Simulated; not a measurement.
# AuCs8O5, PBE: a self-consistent calculation at fixed positions

Program: an electronic-structure code (development build), plane waves with its own PAW datasets. The system is an isolated atom, molecule or cluster in a periodic box.

## Input

Lengths are in Å, energies in eV and positions fractional. Keys for the starting density, mixing and convergence are left out.

```yaml
crystal:
  lattice:
    - [20.103329, 0.0, 0.0]
    - [0.0, 20.103329, 0.0]
    - [0.0, 0.0, 20.103329]
  atoms:
    - { symbol: Au, position: [0.5, 0.5, 0.5] }
    - { symbol: Cs, position: [0.518085333, 0.672543852, 0.5] }
    - { symbol: O, position: [0.428147461, 0.581628395, 0.5] }
    - { symbol: Cs, position: [0.428147461, 0.58260598, 0.351582113] }
    - { symbol: Cs, position: [0.338209589, 0.672543852, 0.5] }
    - { symbol: Cs, position: [0.428147461, 0.58260598, 0.648417887] }
    - { symbol: Cs, position: [0.428147461, 0.762481725, 0.648417887] }
    - { symbol: O, position: [0.519062919, 0.672543852, 0.351582113] }
    - { symbol: Cs, position: [0.428147461, 0.762481725, 0.351582113] }
    - { symbol: O, position: [0.428147461, 0.76345931, 0.5] }
    - { symbol: O, position: [0.519062919, 0.672543852, 0.648417887] }
    - { symbol: O, position: [0.337232003, 0.672543852, 0.351582113] }
    - { symbol: Cs, position: [0.58260598, 0.428147461, 0.648417887] }
    - { symbol: Cs, position: [0.672543852, 0.518085333, 0.5] }
kpoints:
  mp_grid: { grid: [1, 1, 1], shift: [0.0, 0.0, 0.0] }
magnetization:
  spin_polarized: true
scf:
  occupations: { method: fermi_dirac, width: 0.0237 }
hamiltonian:
  pseudopotentials: { kind: paw }
  xc: pbe
basis:
  ecutwfc: 420
```

## Result

- Free energy: -61344.5009 eV per cell, -4381.7501 eV per atom (its zero depends on the PAW datasets)
- Energy extrapolated to zero smearing: -61344.4922 eV per cell
- Valence electrons: 121
- k-points at the start of the run: 1
- Spin: collinear
- Total spin moment of the cell: about 3.0 μB

Electrons near each atom are the smooth valence density's integral over a sphere (radii in Å: Au 1.40, Cs 1.40, O 0.95). The spheres may overlap, only waves up to 11 Å⁻¹ are summed, and the values aren't ionic charges. The spin moments are the program's own, from other spheres that don't overlap.

| Atom | Electrons | Spin moment, μB |
|---|---|---|
| Au 1 | 17.72 | 0.05 |
| Cs 2 | 6.74 | 0.05 |
| O 3 | 5.52 | 0.19 |
| Cs 4 | 6.74 | 0.03 |
| Cs 5 | 6.74 | 0.01 |
| Cs 6 | 6.72 | 0.00 |
| Cs 7 | 6.71 | 0.00 |
| O 8 | 5.39 | 0.78 |
| Cs 9 | 6.73 | 0.04 |
| O 10 | 5.44 | 0.55 |
| O 11 | 5.44 | 0.39 |
| O 12 | 5.38 | 0.79 |
| Cs 13 | 6.66 | -0.01 |
| Cs 14 | 6.67 | 0.00 |

Long-wave Fourier components of the smooth valence density, as its integral over the cell times exp(-iG·r), in electrons:

| h k l | d, Å | Re | Im |
|---|---|---|---|
| 0 0 1 | 20.103 | -93.9 | 1.64 |
| 0 1 0 | 20.103 | -70.3 | 64.0 |
| 1 0 0 | 20.103 | -101 | -18.8 |
| 0 1 1 | 14.215 | 64.5 | -51.1 |
| 0 1 -1 | 14.215 | 49.8 | -43.9 |
| 1 0 1 | 14.215 | 70.4 | 9.73 |
| 1 0 -1 | 14.215 | 85.9 | 16.0 |
| 1 1 0 | 14.215 | 83.2 | -51.5 |
| 1 -1 0 | 14.215 | 34.1 | 54.8 |
| 1 1 1 | 11.607 | -65.0 | 40.1 |
| 1 1 -1 | 11.607 | -65.6 | 37.5 |
| 1 -1 1 | 11.607 | -20.1 | -32.9 |
| 1 -1 -1 | 11.607 | -39.2 | -45.5 |
| 0 0 2 | 10.052 | 37.6 | -1.60 |

This state isn't known to be the ground state.
